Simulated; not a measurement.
# Ga9Ru3Tm3Ge, PBE: a self-consistent calculation at fixed positions

Program: an electronic-structure code (development build), plane waves with its own PAW datasets. The cell is a crystal's, with a point defect. It was generated, and needn't be a real material.

## Input

Lengths are in Å, energies in eV and positions fractional. Keys for the starting density, mixing and convergence are left out.

```yaml
crystal:
  lattice:
    - [6.338793, -0.058618, -0.013735]
    - [-0.058618, 6.42701, 0.025945]
    - [-0.013735, 0.025945, 6.428739]
  atoms:
    - { symbol: Ga, position: [0.503784, 0.504499, 0.486769] }
    - { symbol: Ga, position: [0.239897, 0.203905, 0.206839] }
    - { symbol: Ga, position: [0.765442, 0.215255, 0.224409] }
    - { symbol: Ga, position: [0.805308, 0.760899, 0.217833] }
    - { symbol: Ga, position: [0.199609, 0.777373, 0.22029] }
    - { symbol: Ga, position: [0.214895, 0.82703, 0.801528] }
    - { symbol: Ga, position: [0.80912, 0.772396, 0.759646] }
    - { symbol: Ga, position: [0.817972, 0.175491, 0.76479] }
    - { symbol: Ga, position: [0.202885, 0.201051, 0.784323] }
    - { symbol: Ru, position: [0.500917, 0.013172, 0.025877] }
    - { symbol: Ru, position: [0.993746, 0.500233, 0.027961] }
    - { symbol: Ru, position: [0.010359, 0.009017, 0.514384] }
    - { symbol: Tm, position: [0.001565, 0.500513, 0.485728] }
    - { symbol: Tm, position: [0.472831, 0.989043, 0.494744] }
    - { symbol: Tm, position: [0.528246, 0.483599, 0.014761] }
    - { symbol: Ge, position: [0.840683, 0.995222, 0.00187] }
kpoints:
  mp_grid: { grid: [3, 3, 3], shift: [0.0, 0.5, 0.0] }
magnetization:
  spin_polarized: false
scf:
  occupations: { method: fermi_dirac }
  lower_state_search: "off"
hamiltonian:
  pseudopotentials: { kind: paw }
  xc: pbe
basis:
  ecutwfc: 420
```

## Result

- Free energy: -94708.7970 eV per cell, -5919.2998 eV per atom (its zero depends on the PAW datasets)
- Energy extrapolated to zero smearing: -94708.2247 eV per cell
- Valence electrons: 248
- k-points at the start of the run: 14
- Spin: not polarised

Electrons near each atom are the smooth valence density's integral over a sphere (radii in Å: Ga 1.40, Ru 1.40, Tm 1.40, Ge 1.40). The spheres may overlap, only waves up to 11 Å⁻¹ are summed, and the values aren't ionic charges.

| Atom | Electrons |
|---|---|
| Ga 1 | 11.86 |
| Ga 2 | 12.33 |
| Ga 3 | 12.67 |
| Ga 4 | 12.78 |
| Ga 5 | 12.35 |
| Ga 6 | 12.33 |
| Ga 7 | 12.61 |
| Ga 8 | 13.08 |
| Ga 9 | 12.37 |
| Ru 10 | 15.63 |
| Ru 11 | 15.22 |
| Ru 12 | 15.44 |
| Tm 13 | 21.02 |
| Tm 14 | 21.04 |
| Tm 15 | 21.03 |
| Ge 16 | 14.93 |

Long-wave Fourier components of the smooth valence density, as its integral over the cell times exp(-iG·r), in electrons:

| h k l | d, Å | Re | Im |
|---|---|---|---|
| 0 0 1 | 6.428 | 11.7 | -9.10 |
| 0 1 0 | 6.426 | 19.1 | -0.99 |
| 1 0 0 | 6.338 | 13.9 | 9.38 |
| 0 1 1 | 4.563 | -4.27 | 8.16 |
| 1 -1 0 | 4.554 | -7.55 | -7.42 |
| 0 1 -1 | 4.527 | -4.94 | -14.8 |
| 1 0 -1 | 4.523 | -11.5 | 5.04 |
| 1 0 1 | 4.504 | -9.83 | 20.2 |
| 1 1 0 | 4.472 | -10.1 | 3.10 |
| 1 -1 -1 | 3.732 | 21.4 | -8.60 |
| 1 -1 1 | 3.701 | 8.69 | 11.4 |
| 1 1 1 | 3.675 | 20.5 | 18.4 |
| 1 1 -1 | 3.666 | 8.45 | 7.65 |
| 0 0 2 | 3.214 | 28.3 | -8.97 |

This state isn't known to be the ground state.
